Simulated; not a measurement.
# AlAs, r2SCAN: a self-consistent calculation at fixed positions

Program: an electronic-structure code (development build), plane waves with its own PAW datasets. The cell is a known structure type with other elements put in, at an estimated volume. It was generated, and needn't be a real material.

## Input

Lengths are in Å, energies in eV and positions fractional. Keys for the starting density, mixing and convergence are left out.

```yaml
crystal:
  lattice:
    - [0.0, 2.859599, 2.859599]
    - [2.859599, 0.0, 2.859599]
    - [2.859599, 2.859599, 0.0]
  atoms:
    - { symbol: Al, position: [0.75, 0.75, 0.75] }
    - { symbol: As, position: [0.0, 0.0, 0.0] }
kpoints:
  mp_grid: { grid: [5, 5, 5], shift: [0.0, 0.0, 0.0] }
magnetization:
  spin_polarized: false
scf:
  occupations: { method: fermi_dirac }
  lower_state_search: "off"
hamiltonian:
  pseudopotentials: { kind: paw }
  xc: r2scan
basis:
  ecutwfc: 500
```

## Result

- Free energy: -5406.2102 eV per cell, -2703.1051 eV per atom (its zero depends on the PAW datasets)
- Energy extrapolated to zero smearing: -5406.2102 eV per cell
- Valence electrons: 18
- k-points at the start of the run: 10
- Spin: not polarised

Electrons near each atom are the smooth valence density's integral over a sphere (radii in Å: Al 1.40, As 1.40). The spheres may overlap, only waves up to 11 Å⁻¹ are summed, and the values aren't ionic charges.

| Atom | Electrons |
|---|---|
| Al 1 | 2.12 |
| As 2 | 14.34 |

Long-wave Fourier components of the smooth valence density, as its integral over the cell times exp(-iG·r), in electrons:

| h k l | d, Å | Re | Im |
|---|---|---|---|
| 0 1 0 | 3.302 | 10.8 | 0.66 |
| 1 0 0 | 3.302 | 10.8 | 0.66 |
| 1 1 1 | 3.302 | 10.8 | -0.66 |
| 0 0 1 | 3.302 | 10.8 | 0.66 |
| 0 1 1 | 2.860 | 9.41 | 0.00 |
| 1 0 1 | 2.860 | 9.41 | 0.00 |
| 1 1 0 | 2.860 | 9.41 | 0.00 |
| 1 1 2 | 2.022 | 7.08 | 0.00 |
| 1 2 1 | 2.022 | 7.08 | 0.00 |
| 1 -1 0 | 2.022 | 7.08 | 0.00 |
| 2 1 1 | 2.022 | 7.08 | 0.00 |
| 0 1 -1 | 2.022 | 7.08 | 0.00 |
| 1 0 -1 | 2.022 | 7.08 | 0.00 |
| 0 1 2 | 1.724 | 5.96 | 0.20 |

This state isn't known to be the ground state.
